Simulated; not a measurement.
# O6Ti2Ba2, PBE +U: a self-consistent calculation at fixed positions

Program: an electronic-structure code (development build), plane waves with its own PAW datasets. The cell matches entry 1542189 of the Crystallography Open Database, at 0.983 times its volume per atom.

## Input

Lengths are in Å, energies in eV and positions fractional. Keys for the starting density, mixing and convergence are left out.

```yaml
crystal:
  lattice:
    - [4.05949774, 0.0, 0.0]
    - [0.0, 8.11899549, 0.0]
    - [0.0, 0.0, 4.05949774]
  atoms:
    - { symbol: O, position: [0.0, 0.0, 0.5], spin: 0.0 }
    - { symbol: O, position: [0.0, 0.5, 0.5], spin: 0.0 }
    - { symbol: O, position: [0.5, 0.0, 0.0], spin: 0.0 }
    - { symbol: O, position: [0.5, 0.5, 0.0], spin: 0.0 }
    - { symbol: O, position: [0.0, 0.25, 0.0], spin: 0.0 }
    - { symbol: O, position: [0.0, 0.75, 0.0], spin: 0.0 }
    - { symbol: Ti, position: [0.5, 0.25, 0.5], spin: 1.0 }
    - { symbol: Ti, position: [0.5, 0.75, 0.5], spin: -1.0 }
    - { symbol: Ba, position: [0.0, 0.0, 0.0], spin: 0.0 }
    - { symbol: Ba, position: [0.0, 0.5, 0.0], spin: 0.0 }
kpoints:
  mp_grid: { grid: [5, 3, 5], shift: [0.0, 0.0, 0.0] }
magnetization:
  spin_polarized: true
scf:
  occupations: { method: fermi_dirac }
hamiltonian:
  pseudopotentials: { kind: paw }
  xc: pbe
  hubbard:
    projectors: all-electron-ortho-atomic
    sites:
      - { species: Ti, l: d, u_eff: 4.95 }
      - { species: O, l: p, u_eff: 5.86 }
basis:
  ecutwfc: 420
```

## Result

- Free energy: -20270.8235 eV per cell, -2027.0823 eV per atom (its zero depends on the PAW datasets)
- Energy extrapolated to zero smearing: -20270.7778 eV per cell
- Valence electrons: 80
- k-points at the start of the run: 38 (the crystal's symmetry wasn't imposed)
- Spin: collinear
- Total spin moment of the cell: about -0.6 μB

Electrons near each atom are the smooth valence density's integral over a sphere (radii in Å: O 0.95, Ti 1.40, Ba 1.40). The spheres may overlap, only waves up to 11 Å⁻¹ are summed, and the values aren't ionic charges. The spin moments are the program's own, from other spheres that don't overlap.

| Atom | Electrons | Spin moment, μB |
|---|---|---|
| O 1 | 5.84 | -0.18 |
| O 2 | 5.84 | 0.17 |
| O 3 | 5.84 | -0.18 |
| O 4 | 5.84 | 0.17 |
| O 5 | 5.84 | -0.20 |
| O 6 | 5.84 | -0.20 |
| Ti 7 | 10.13 | 1.78 |
| Ti 8 | 10.13 | -1.78 |
| Ba 9 | 8.69 | -0.18 |
| Ba 10 | 8.69 | 0.05 |

Long-wave Fourier components of the smooth valence density, as its integral over the cell times exp(-iG·r), in electrons:

| h k l | d, Å | Re | Im |
|---|---|---|---|
| 0 2 0 | 4.059 | 4.23 | 0.00 |
| 0 0 1 | 4.059 | 4.23 | 0.00 |
| 1 0 0 | 4.059 | 4.23 | 0.00 |
| 0 2 1 | 2.870 | 11.4 | 0.00 |
| 0 2 -1 | 2.870 | 11.4 | 0.00 |
| 1 2 0 | 2.870 | 11.4 | 0.00 |
| 1 -2 0 | 2.870 | 11.4 | 0.00 |
| 1 0 1 | 2.870 | 11.4 | 0.00 |
| 1 0 -1 | 2.870 | 11.4 | 0.00 |
| 1 2 1 | 2.344 | -30.3 | 0.00 |
| 1 2 -1 | 2.344 | -30.3 | 0.00 |
| 1 -2 1 | 2.344 | -30.3 | 0.00 |
| 1 -2 -1 | 2.344 | -30.3 | 0.00 |
| 0 4 0 | 2.030 | 31.3 | 0.00 |

A later search on this cell and these settings reached a lower state, so the state above isn't the ground state.
